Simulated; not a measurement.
# Ti2N2Br2, a composed functional: a self-consistent calculation at fixed positions

Program: an electronic-structure code (development build), plane waves with its own PAW datasets. The cell is strained, with displaced atoms. It was generated, and needn't be a real material.

## Input

Lengths are in Å, energies in eV and positions fractional. Keys for the starting density, mixing and convergence are left out.

```yaml
crystal:
  lattice:
    - [3.93919, -0.065069, 0.064988]
    - [-0.055492, 3.415039, -0.028665]
    - [0.137886, -0.071317, 8.459909]
  atoms:
    - { symbol: Ti, position: [0.00667, 0.509978, 0.077432], spin: 1.0 }
    - { symbol: Ti, position: [0.491918, 0.996501, 0.917178], spin: 1.0 }
    - { symbol: "N", position: [0.992802, 0.98276, 0.950237], spin: 0.0 }
    - { symbol: "N", position: [0.493221, 0.497739, 0.053178], spin: 0.0 }
    - { symbol: Br, position: [0.999572, 0.011662, 0.331402], spin: 0.0 }
    - { symbol: Br, position: [0.51052, 0.512724, 0.671392], spin: 0.0 }
kpoints:
  mp_grid: { grid: [3, 3, 1], shift: [0, 0, 0] }
magnetization:
  spin_polarized: true
scf:
  occupations: { method: fermi_dirac }
hamiltonian:
  pseudopotentials: { kind: paw }
  xc:
    exchange: pbe
    correlation: pbe
    exx: { coeff: 0.128, omega: 0.304 }
basis:
  ecutwfc: 420
```

## Result

The hybrid ran on the mesh above. Its free energy and density were then corrected to a 5×5×2 mesh, by adding the change that a PBE run showed between the two meshes.

- Free energy: -11342.9725 eV per cell, -1890.4954 eV per atom (its zero depends on the PAW datasets)
- Valence electrons: 48
- k-points at the start of the run: 5
- Spin: collinear, with every site's spin moment under 0.01 μB

Electrons near each atom are the smooth valence density's integral over a sphere (radii in Å: Ti 1.40, N 1.02, Br 1.40). The spheres may overlap, only waves up to 11 Å⁻¹ are summed, and the values aren't ionic charges.

| Atom | Electrons |
|---|---|
| Ti 1 | 11.53 |
| Ti 2 | 11.42 |
| N 3 | 5.03 |
| N 4 | 5.00 |
| Br 5 | 6.05 |
| Br 6 | 6.06 |

Long-wave Fourier components of the smooth valence density, as the integral over the cell of the density times exp(-iG·r), in electrons:

| h k l | d, Å | Re | Im |
|---|---|---|---|
| 0 0 1 | 8.456 | 22.3 | 0.26 |
| 0 0 2 | 4.228 | 11.3 | 0.29 |
| 1 0 0 | 3.936 | 0.02 | -0.54 |
| 1 0 1 | 3.613 | -0.18 | -12.7 |
| 1 0 -1 | 3.525 | 0.37 | 10.8 |
| 0 1 0 | 3.413 | 0.00 | 1.07 |
| 0 1 -1 | 3.183 | 0.28 | -3.00 |
| 0 1 1 | 3.148 | -0.59 | 4.79 |
| 1 0 2 | 2.929 | 0.59 | -3.76 |
| 1 0 -2 | 2.835 | 0.56 | 2.96 |
| 0 0 3 | 2.819 | 9.77 | -0.22 |
| 0 1 -2 | 2.677 | -0.49 | -17.9 |
| 0 1 2 | 2.635 | 0.02 | 18.7 |
| 1 -1 0 | 2.621 | -2.38 | -0.23 |

This state isn't known to be the ground state. A hybrid can settle in a wrong state on a partly filled d or f shell, so these values are doubtful.
